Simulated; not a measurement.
# Sn2BiNa6, PBE: a self-consistent calculation at fixed positions

Program: an electronic-structure code (development build), plane waves with its own PAW datasets. The cell is a known structure type with other elements put in, then strained and with its atoms displaced. It was generated, and needn't be a real material.

## Input

Lengths are in Å, energies in eV and positions fractional. Keys for the starting density, mixing and convergence are left out.

```yaml
crystal:
  lattice:
    - [-0.109583, 5.427169, 0.26276]
    - [5.228786, -2.814462, 0.037339]
    - [1.034113, -0.468993, -9.104842]
  atoms:
    - { symbol: Sn, position: [0.137798, 0.278373, 0.758694] }
    - { symbol: Sn, position: [0.855257, 0.726519, 0.238321] }
    - { symbol: Bi, position: [0.973628, 0.977023, 0.997808] }
    - { symbol: Na, position: [0.496316, 0.950119, 0.718186] }
    - { symbol: Na, position: [0.503753, 0.058873, 0.308979] }
    - { symbol: Na, position: [0.224219, 0.569202, 0.066807] }
    - { symbol: Na, position: [0.704235, 0.431364, 0.933071] }
    - { symbol: Na, position: [0.24564, 0.387969, 0.403995] }
    - { symbol: Na, position: [0.84111, 0.658914, 0.605945] }
kpoints:
  mp_grid: { grid: [4, 4, 2], shift: [0.5, 0.5, 0.0] }
magnetization:
  spin_polarized: false
scf:
  occupations: { method: methfessel_paxton, width: 0.0639 }
  lower_state_search: "off"
hamiltonian:
  pseudopotentials: { kind: paw }
  xc: pbe
basis:
  ecutwfc: 420
```

## Result

- Free energy: -33362.4567 eV per cell, -3706.9396 eV per atom (its zero depends on the PAW datasets)
- Energy extrapolated to zero smearing: -33362.4564 eV per cell
- Valence electrons: 97
- k-points at the start of the run: 16
- Spin: not polarised

Electrons near each atom are the smooth valence density's integral over a sphere (radii in Å: Sn 1.40, Bi 1.40, Na 1.40). The spheres may overlap, only waves up to 11 Å⁻¹ are summed, and the values aren't ionic charges.

| Atom | Electrons |
|---|---|
| Sn 1 | 12.33 |
| Sn 2 | 12.41 |
| Bi 3 | 13.18 |
| Na 4 | 8.26 |
| Na 5 | 8.24 |
| Na 6 | 8.31 |
| Na 7 | 8.35 |
| Na 8 | 8.24 |
| Na 9 | 8.24 |

Long-wave Fourier components of the smooth valence density, as its integral over the cell times exp(-iG·r), in electrons:

| h k l | d, Å | Re | Im |
|---|---|---|---|
| 0 0 1 | 9.100 | 12.5 | 1.07 |
| 0 1 0 | 5.158 | -1.78 | 2.89 |
| 1 -1 0 | 4.847 | 14.1 | -1.89 |
| 1 0 0 | 4.729 | 13.2 | 0.75 |
| 0 1 1 | 4.645 | 14.6 | 2.44 |
| 0 0 2 | 4.550 | -8.39 | 1.83 |
| 1 -1 -1 | 4.519 | 12.1 | 0.43 |
| 0 1 -1 | 4.345 | -10.1 | 0.30 |
| 1 0 -1 | 4.286 | 8.89 | 1.76 |
| 1 0 1 | 4.112 | 13.3 | 4.00 |
| 1 -1 1 | 4.072 | -2.60 | -0.30 |
| 0 1 2 | 3.552 | 9.02 | 1.80 |
| 1 -1 -2 | 3.546 | 8.44 | -2.31 |
| 1 0 -2 | 3.365 | 5.81 | 7.73 |

This state isn't known to be the ground state.
